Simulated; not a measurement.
# Pr4As4S4, a composed functional: a self-consistent calculation at fixed positions

Program: an electronic-structure code (development build), plane waves with its own PAW datasets. The cell is a known structure type with other elements put in, at an estimated volume. It was generated, and needn't be a real material.

## Input

Lengths are in Å, energies in eV and positions fractional. Keys for the starting density, mixing and convergence are left out.

```yaml
crystal:
  lattice:
    - [17.223495, 0.0, 0.0]
    - [0.0, 3.879196, 0.0]
    - [0.0, 0.0, 3.93143]
  atoms:
    - { symbol: Pr, position: [0.35431, 0.25, 0.23588] }
    - { symbol: Pr, position: [0.14569, 0.75, 0.73588] }
    - { symbol: Pr, position: [0.85431, 0.25, 0.26412] }
    - { symbol: Pr, position: [0.64569, 0.75, 0.76412] }
    - { symbol: As, position: [0.49875, 0.25, 0.78565] }
    - { symbol: As, position: [0.00125, 0.75, 0.28565] }
    - { symbol: As, position: [0.99875, 0.25, 0.71435] }
    - { symbol: As, position: [0.50125, 0.75, 0.21435] }
    - { symbol: S, position: [0.18609, 0.25, 0.26366] }
    - { symbol: S, position: [0.31391, 0.75, 0.76366] }
    - { symbol: S, position: [0.68609, 0.25, 0.23634] }
    - { symbol: S, position: [0.81391, 0.75, 0.73634] }
kpoints:
  mp_grid: { grid: [1, 5, 5], shift: [0.0, 0.5, 0.5] }
magnetization:
  spin_polarized: false
scf:
  occupations: { method: fermi_dirac, width: 0.0109 }
  lower_state_search: "off"
hamiltonian:
  pseudopotentials: { kind: paw }
  xc: { exchange: { pbe: 0.8, slater: 0.2 }, correlation: pbe }
basis:
  ecutwfc: 420
```

## Result

- Free energy: -50452.4795 eV per cell, -4204.3733 eV per atom (its zero depends on the PAW datasets)
- Energy extrapolated to zero smearing: -50452.4552 eV per cell
- Valence electrons: 136
- k-points at the start of the run: 9
- Spin: not polarised

Electrons near each atom are the smooth valence density's integral over a sphere (radii in Å: Pr 1.40, As 1.40, S 1.32). The spheres may overlap, only waves up to 11 Å⁻¹ are summed, and the values aren't ionic charges.

| Atom | Electrons |
|---|---|
| Pr 1 | 10.42 |
| Pr 2 | 10.42 |
| Pr 3 | 10.42 |
| Pr 4 | 10.42 |
| As 5 | 14.04 |
| As 6 | 14.04 |
| As 7 | 14.04 |
| As 8 | 14.04 |
| S 9 | 5.39 |
| S 10 | 5.39 |
| S 11 | 5.39 |
| S 12 | 5.39 |

Long-wave Fourier components of the smooth valence density, as its integral over the cell times exp(-iG·r), in electrons:

| h k l | d, Å | Re | Im |
|---|---|---|---|
| 2 0 0 | 8.612 | 29.7 | 0.00 |
| 4 0 0 | 4.306 | 18.9 | 0.00 |
| 1 0 1 | 3.833 | -12.4 | 0.00 |
| 1 0 -1 | 3.833 | -12.4 | 0.00 |
| 2 0 1 | 3.576 | 16.2 | 0.00 |
| 2 0 -1 | 3.576 | -16.2 | 0.00 |
| 2 1 0 | 3.537 | 17.5 | 0.00 |
| 2 -1 0 | 3.537 | -17.5 | 0.00 |
| 3 0 1 | 3.244 | -6.29 | 0.00 |
| 3 0 -1 | 3.244 | -6.29 | 0.00 |
| 4 0 1 | 2.903 | -1.70 | 0.00 |
| 4 0 -1 | 2.903 | 1.70 | 0.00 |
| 4 1 0 | 2.882 | 0.70 | 0.00 |
| 4 -1 0 | 2.882 | -0.70 | 0.00 |

This state isn't known to be the ground state.
